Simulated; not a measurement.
# Tl6Ho2, PBE: a self-consistent calculation at fixed positions

Program: an electronic-structure code (development build), plane waves with its own PAW datasets. The cell is a known structure type with other elements put in, at an estimated volume. It was generated, and needn't be a real material.

## Input

Lengths are in Å, energies in eV and positions fractional. Keys for the starting density, mixing and convergence are left out.

```yaml
crystal:
  lattice:
    - [4.74643729, 4.74643729, 0.0]
    - [0.0, 4.74643729, 4.74643729]
    - [4.74643729, 0.0, 4.74643729]
  atoms:
    - { symbol: Tl, position: [0.0, 0.5, 0.0] }
    - { symbol: Tl, position: [0.5, 0.0, 0.5] }
    - { symbol: Tl, position: [0.0, 0.0, 0.5] }
    - { symbol: Tl, position: [0.5, 0.5, 0.0] }
    - { symbol: Tl, position: [0.0, 0.5, 0.5] }
    - { symbol: Tl, position: [0.5, 0.0, 0.0] }
    - { symbol: Ho, position: [0.0, 0.0, 0.0], spin: 4.0 }
    - { symbol: Ho, position: [0.5, 0.5, 0.5], spin: -4.0 }
kpoints:
  mp_grid: { grid: [4, 4, 4], shift: [0.0, 0.0, 0.0] }
magnetization:
  spin_polarized: true
scf:
  occupations: { method: methfessel_paxton, width: 0.1009 }
hamiltonian:
  pseudopotentials: { kind: paw }
  xc: pbe
basis:
  ecutwfc: 420
```

## Result

- Free energy: -91305.3205 eV per cell, -11413.1651 eV per atom (its zero depends on the PAW datasets)
- Energy extrapolated to zero smearing: -91305.3161 eV per cell
- Valence electrons: 120
- k-points at the start of the run: 36 (the crystal's symmetry wasn't imposed)
- Spin: collinear
- Total spin moment of the cell: about 0.0 μB

Electrons near each atom are the smooth valence density's integral over a sphere (radii in Å: Tl 1.40, Ho 1.40). The spheres may overlap, only waves up to 11 Å⁻¹ are summed, and the values aren't ionic charges. The spin moments are the program's own, from other spheres that don't overlap.

| Atom | Electrons | Spin moment, μB |
|---|---|---|
| Tl 1 | 11.33 | 0.00 |
| Tl 2 | 11.33 | 0.00 |
| Tl 3 | 11.33 | 0.00 |
| Tl 4 | 11.33 | 0.00 |
| Tl 5 | 11.33 | 0.00 |
| Tl 6 | 11.33 | 0.00 |
| Ho 7 | 18.86 | 3.46 |
| Ho 8 | 18.86 | -3.46 |

Long-wave Fourier components of the smooth valence density, as its integral over the cell times exp(-iG·r), in electrons:

| h k l | d, Å | Re | Im |
|---|---|---|---|
| 0 1 1 | 4.746 | 14.5 | 0.00 |
| 1 0 1 | 4.746 | 14.5 | 0.00 |
| 1 1 0 | 4.746 | 14.5 | 0.00 |
| 0 1 -1 | 3.356 | 13.4 | 0.00 |
| 1 0 -1 | 3.356 | 13.4 | 0.00 |
| 1 1 2 | 3.356 | 13.4 | 0.00 |
| 1 2 1 | 3.356 | 13.4 | 0.00 |
| 1 -1 0 | 3.356 | 13.4 | 0.00 |
| 2 1 1 | 3.356 | 13.4 | 0.00 |
| 0 0 2 | 2.740 | 62.5 | 0.00 |
| 0 2 0 | 2.740 | 62.5 | 0.00 |
| 2 0 0 | 2.740 | 62.5 | 0.00 |
| 2 2 2 | 2.740 | 62.5 | 0.00 |
| 0 2 2 | 2.373 | 53.0 | 0.00 |

This state isn't known to be the ground state. An open f shell has many self-consistent states, and a run often ends in a higher one.
